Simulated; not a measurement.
# Zn6Mo2N8Be, PBE: a self-consistent calculation at fixed positions

Program: an electronic-structure code (development build), plane waves with its own PAW datasets. The cell is a crystal's, with a point defect. It was generated, and needn't be a real material.

## Input

Lengths are in Å, energies in eV and positions fractional. Keys for the starting density, mixing and convergence are left out.

```yaml
crystal:
  lattice:
    - [6.251814, -0.075707, -0.107566]
    - [-0.06558, 5.898453, 0.003783]
    - [-0.08724, 0.003542, 5.350021]
  atoms:
    - { symbol: Zn, position: [0.259141, 0.843905, 0.66099] }
    - { symbol: Zn, position: [0.266489, 0.153879, 0.154276] }
    - { symbol: Zn, position: [0.760513, 0.839591, 0.654742] }
    - { symbol: Zn, position: [0.751289, 0.151734, 0.156911] }
    - { symbol: Zn, position: [0.016113, 0.31332, 0.688444] }
    - { symbol: Zn, position: [0.503903, 0.678011, 0.182844] }
    - { symbol: Mo, position: [0.993489, 0.662513, 0.161884] }
    - { symbol: Mo, position: [0.485437, 0.312287, 0.653373] }
    - { symbol: "N", position: [0.74111, 0.849359, 0.011742] }
    - { symbol: "N", position: [0.744321, 0.155399, 0.521127] }
    - { symbol: "N", position: [0.256951, 0.845326, 0.009243] }
    - { symbol: "N", position: [0.251873, 0.166104, 0.521414] }
    - { symbol: "N", position: [0.994337, 0.298456, 0.094062] }
    - { symbol: "N", position: [0.501194, 0.731163, 0.594591] }
    - { symbol: "N", position: [0.991858, 0.689111, 0.58733] }
    - { symbol: "N", position: [0.486485, 0.324356, 0.08199] }
    - { symbol: Be, position: [0.293098, 0.556278, 0.99081] }
kpoints:
  mp_grid: { grid: [3, 3, 4], shift: [0.0, 0.5, 0.0] }
magnetization:
  spin_polarized: false
scf:
  occupations: { method: fermi_dirac }
  lower_state_search: "off"
hamiltonian:
  pseudopotentials: { kind: paw }
  xc: pbe
basis:
  ecutwfc: 420
```

## Result

- Free energy: -32981.4937 eV per cell, -1940.0879 eV per atom (its zero depends on the PAW datasets)
- Energy extrapolated to zero smearing: -32981.3920 eV per cell
- Valence electrons: 142
- k-points at the start of the run: 19
- Spin: not polarised

Electrons near each atom are the smooth valence density's integral over a sphere (radii in Å: Zn 1.40, Mo 1.40, N 1.02, Be 1.31). The spheres may overlap, only waves up to 11 Å⁻¹ are summed, and the values aren't ionic charges.

| Atom | Electrons |
|---|---|
| Zn 1 | 12.81 |
| Zn 2 | 12.59 |
| Zn 3 | 12.92 |
| Zn 4 | 12.42 |
| Zn 5 | 11.52 |
| Zn 6 | 11.84 |
| Mo 7 | 12.63 |
| Mo 8 | 12.91 |
| N 9 | 4.88 |
| N 10 | 4.86 |
| N 11 | 5.00 |
| N 12 | 5.08 |
| N 13 | 4.92 |
| N 14 | 5.00 |
| N 15 | 4.89 |
| N 16 | 4.98 |
| Be 17 | 3.24 |

Long-wave Fourier components of the smooth valence density, as its integral over the cell times exp(-iG·r), in electrons:

| h k l | d, Å | Re | Im |
|---|---|---|---|
| 1 0 0 | 6.248 | -2.01 | -2.72 |
| 0 1 0 | 5.897 | 7.66 | 0.00 |
| 0 0 1 | 5.348 | 1.54 | 0.81 |
| 1 -1 0 | 4.339 | 0.63 | 1.71 |
| 1 1 0 | 4.240 | -4.57 | 1.69 |
| 1 0 -1 | 4.132 | -0.57 | -2.33 |
| 1 0 1 | 3.997 | 4.15 | 1.18 |
| 0 1 1 | 3.963 | -4.95 | 1.51 |
| 0 1 -1 | 3.960 | 1.21 | -2.56 |
| 1 -1 -1 | 3.409 | -0.61 | 0.82 |
| 1 1 -1 | 3.359 | 0.89 | 0.77 |
| 1 -1 1 | 3.331 | -1.99 | 1.49 |
| 1 1 1 | 3.287 | 1.16 | -2.33 |
| 2 0 0 | 3.124 | -1.86 | 5.25 |

This state isn't known to be the ground state.
